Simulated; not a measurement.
# CuSb2, r2SCAN +U with spin-orbit coupling: a self-consistent calculation at fixed positions

Program: an electronic-structure code (development build), plane waves with its own PAW datasets. The cell is a known structure type with other elements put in, then strained and with its atoms displaced. It was generated, and needn't be a real material.

## Input

Lengths are in Å, energies in eV and positions fractional. Keys for the starting density, mixing and convergence are left out.

```yaml
crystal:
  lattice:
    - [-0.000652, 3.279022, 3.280146]
    - [3.271285, 0.001064, 3.278431]
    - [3.271259, 3.27728, 0.00109]
  atoms:
    - { symbol: Cu, position: [0.07949, 0.014233, 0.922361], spin: 1, spin_axis: [0.70646, 0.70776, 0.00024] }
    - { symbol: Sb, position: [0.282115, 0.215391, 0.188375] }
    - { symbol: Sb, position: [0.659619, 0.791915, 0.709781] }
kpoints:
  mp_grid: { grid: [5, 5, 5], shift: [0.0, 0.0, 0.0] }
magnetization:
  noncollinear: true
  spin_orbit: true
scf:
  occupations: { method: fermi_dirac }
hamiltonian:
  pseudopotentials: { kind: paw_fr }
  xc: r2scan
  hubbard:
    projectors: all-electron-ortho-atomic
    sites: [{ species: Cu, l: d, u_eff: 6.61 }]
basis:
  ecutwfc: 500
```

## Result

- Free energy: -19603.8864 eV per cell, -6534.6288 eV per atom (its zero depends on the PAW datasets)
- Energy extrapolated to zero smearing: -19603.8507 eV per cell
- Valence electrons: 49
- k-points at the start of the run: 125
- Spin: spinor wavefunctions, with every site's spin moment under 0.01 μB

Electrons near each atom are the smooth valence density's integral over a sphere (radii in Å: Cu 1.40, Sb 1.40). The spheres may overlap, only waves up to 11 Å⁻¹ are summed, and the values aren't ionic charges.

| Atom | Electrons |
|---|---|
| Cu 1 | 18.84 |
| Sb 2 | 13.10 |
| Sb 3 | 13.23 |

Eigenvalues of the Hubbard occupation matrices (spin and orbital together):

- Cu 1 3d: 0.97 0.97 0.99 0.99 0.99 0.99 0.99 0.99 0.99 0.99

Long-wave Fourier components of the smooth valence density, as its integral over the cell times exp(-iG·r), in electrons:

| h k l | d, Å | Re | Im |
|---|---|---|---|
| 1 0 0 | 3.784 | 6.33 | -9.09 |
| 1 1 1 | 3.783 | 17.3 | -0.89 |
| 0 1 0 | 3.782 | 20.9 | -1.54 |
| 0 0 1 | 3.782 | 15.4 | 7.94 |
| 1 1 0 | 3.279 | -5.94 | -11.4 |
| 1 0 1 | 3.278 | -0.65 | -8.92 |
| 0 1 1 | 3.272 | -3.34 | 0.61 |
| 2 1 1 | 2.319 | 20.2 | 0.31 |
| 0 1 -1 | 2.317 | 23.5 | -11.5 |
| 1 0 -1 | 2.316 | 19.2 | -12.3 |
| 1 -1 0 | 2.316 | 22.5 | -2.83 |
| 1 2 1 | 2.316 | 24.7 | 3.60 |
| 1 1 2 | 2.315 | 21.4 | 14.7 |
| 2 1 0 | 1.977 | 10.6 | -8.11 |

This state isn't known to be the ground state.
